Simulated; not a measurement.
# Co4Sc4, a composed functional: a self-consistent calculation at fixed positions

Program: an electronic-structure code (development build), plane waves with its own PAW datasets. The cell is strained, with displaced atoms. It was generated, and needn't be a real material.

## Input

Lengths are in Å, energies in eV and positions fractional. Keys for the starting density, mixing and convergence are left out.

```yaml
crystal:
  lattice:
    - [3.181029, 3.06902, -3.191692]
    - [-3.153318, 3.04579, 3.196173]
    - [3.173439, 0.016096, 3.200198]
  atoms:
    - { symbol: Co, position: [0.964221, 0.974683, 0.999922] }
    - { symbol: Co, position: [0.514235, 0.494087, 0.98335] }
    - { symbol: Co, position: [0.783492, 0.25488, 0.493834] }
    - { symbol: Co, position: [0.273144, 0.75207, 0.504193] }
    - { symbol: Sc, position: [0.256688, 0.270196, 0.465519] }
    - { symbol: Sc, position: [0.773281, 0.736842, 0.495167] }
    - { symbol: Sc, position: [0.498936, 0.998893, 0.003623] }
    - { symbol: Sc, position: [0.001683, 0.515313, 0.991302] }
kpoints:
  mp_grid: { grid: [2, 2, 3], shift: [0, 0, 0] }
magnetization:
  spin_polarized: false
scf:
  occupations: { method: fermi_dirac, width: 0.0118 }
hamiltonian:
  pseudopotentials: { kind: paw }
  xc:
    exchange: hjs_pbesol
    correlation: pbesol
    exx: { coeff: 0.233, omega: 0.262 }
basis:
  ecutwfc: 420
```

## Result

The hybrid ran on the mesh above. Its free energy and density were then corrected to a 4×4×4 mesh, by adding the change that a PBEsol run showed between the two meshes.

- Free energy: -28873.2237 eV per cell, -3609.1530 eV per atom (its zero depends on the PAW datasets)
- Valence electrons: 112
- k-points at the start of the run: 8
- Spin: not polarised

Electrons near each atom are the smooth valence density's integral over a sphere (radii in Å: Co 1.39, Sc 1.40). The spheres may overlap, only waves up to 11 Å⁻¹ are summed, and the values aren't ionic charges.

| Atom | Electrons |
|---|---|
| Co 1 | 16.74 |
| Co 2 | 16.76 |
| Co 3 | 16.74 |
| Co 4 | 16.75 |
| Sc 5 | 9.66 |
| Sc 6 | 9.74 |
| Sc 7 | 9.65 |
| Sc 8 | 9.73 |

Long-wave Fourier components of the smooth valence density, as its integral over the cell times exp(-iG·r), in electrons:

| h k l | d, Å | Re | Im |
|---|---|---|---|
| 1 0 0 | 5.069 | 1.58 | 4.38 |
| 0 1 0 | 5.045 | -2.26 | 2.82 |
| 0 0 1 | 4.507 | 0.12 | -0.40 |
| 1 -1 0 | 4.498 | 0.00 | 1.83 |
| 0 1 1 | 3.379 | -0.50 | 0.43 |
| 1 0 1 | 3.370 | -2.34 | 3.17 |
| 1 0 -1 | 3.366 | -1.27 | 5.12 |
| 0 1 -1 | 3.343 | 3.73 | 3.82 |
| 1 -1 -1 | 3.197 | 25.3 | -4.16 |
| 1 -1 1 | 3.170 | 25.9 | -4.78 |
| 1 1 0 | 3.057 | 24.3 | 1.14 |
| 2 -1 0 | 2.698 | 0.85 | 5.64 |
| 1 -2 0 | 2.687 | -3.25 | 2.08 |
| 1 1 1 | 2.539 | -0.42 | 9.73 |

This state isn't known to be the ground state.
